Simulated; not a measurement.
# Sb2Na2Ti2O, PBE: a self-consistent calculation at fixed positions

Program: an electronic-structure code (development build), plane waves with its own PAW datasets. The cell is strained, with displaced atoms. It was generated, and needn't be a real material.

## Input

Lengths are in Å, energies in eV and positions fractional. Keys for the starting density, mixing and convergence are left out.

```yaml
crystal:
  lattice:
    - [-0.021927, 4.274233, 0.201214]
    - [4.273975, -0.021927, -0.004552]
    - [2.1351, 1.724996, -7.994599]
  atoms:
    - { symbol: Sb, position: [0.115607, 0.118612, 0.766707] }
    - { symbol: Sb, position: [0.856636, 0.877694, 0.235344] }
    - { symbol: Na, position: [0.333995, 0.327022, 0.350357] }
    - { symbol: Na, position: [0.679305, 0.704046, 0.632586] }
    - { symbol: Ti, position: [0.504607, 0.005883, 0.991349], spin: 1, spin_axis: [0.52279, -0.57622, 0.62822] }
    - { symbol: Ti, position: [0.998835, 0.503154, 0.016522], spin: 1, spin_axis: [-0.35075, 0.78804, -0.50594] }
    - { symbol: O, position: [0.476782, 0.547798, 0.998174] }
kpoints:
  mp_grid: { grid: [4, 4, 3], shift: [0.0, 0.5, 0.0] }
magnetization:
  noncollinear: true
  spin_orbit: false
scf:
  occupations: { method: cold, width: 0.016 }
hamiltonian:
  pseudopotentials: { kind: paw }
  xc: pbe
basis:
  ecutwfc: 420
```

## Result

- Free energy: -21513.0056 eV per cell, -3073.2865 eV per atom (its zero depends on the PAW datasets)
- Energy extrapolated to zero smearing: -21513.0057 eV per cell
- Valence electrons: 78
- k-points at the start of the run: 24
- Spin: spinor wavefunctions
- Total spin moment of the cell: about (0.0, 0.1, -0.1) μB

Electrons near each atom are the smooth valence density's integral over a sphere (radii in Å: Sb 1.40, Na 1.40, Ti 1.40, O 0.95). The spheres may overlap, only waves up to 11 Å⁻¹ are summed, and the values aren't ionic charges. The spin moments are the program's own, under a smooth weight round each atom that overlaps its neighbours', so an atom can show some of a neighbour's spin and they needn't add up to the total.

| Atom | Electrons | Spin moment (x, y, z), μB |
|---|---|---|
| Sb 1 | 13.29 | 0.00, -0.01, 0.00 |
| Sb 2 | 13.33 | 0.00, 0.00, 0.00 |
| Na 3 | 8.28 | 0.00, 0.00, 0.00 |
| Na 4 | 8.27 | 0.00, 0.00, 0.00 |
| Ti 5 | 11.10 | 0.04, -0.07, 0.06 |
| Ti 6 | 10.98 | -0.08, 0.14, -0.10 |
| O 7 | 5.68 | 0.00, 0.00, 0.00 |

Long-wave Fourier components of the smooth valence density, as its integral over the cell times exp(-iG·r), in electrons:

| h k l | d, Å | Re | Im |
|---|---|---|---|
| 0 0 1 | 8.065 | 19.8 | -1.06 |
| 1 0 0 | 4.219 | 3.44 | 1.24 |
| 0 1 1 | 4.133 | 4.91 | 3.13 |
| 0 1 0 | 4.130 | 5.78 | 2.11 |
| 0 0 2 | 4.033 | -2.07 | -0.78 |
| 1 0 1 | 4.023 | 6.50 | -0.54 |
| 1 0 -1 | 3.507 | -4.22 | -1.62 |
| 0 1 2 | 3.348 | -1.95 | 3.81 |
| 0 1 -1 | 3.343 | -3.26 | -2.11 |
| 1 0 2 | 3.192 | -1.45 | -2.80 |
| 1 -1 0 | 3.032 | 20.6 | 3.81 |
| 1 1 1 | 3.002 | 20.8 | 0.80 |
| 1 -1 -1 | 2.906 | -16.7 | 1.31 |
| 1 1 0 | 2.877 | -18.1 | 1.05 |

This state isn't known to be the ground state.
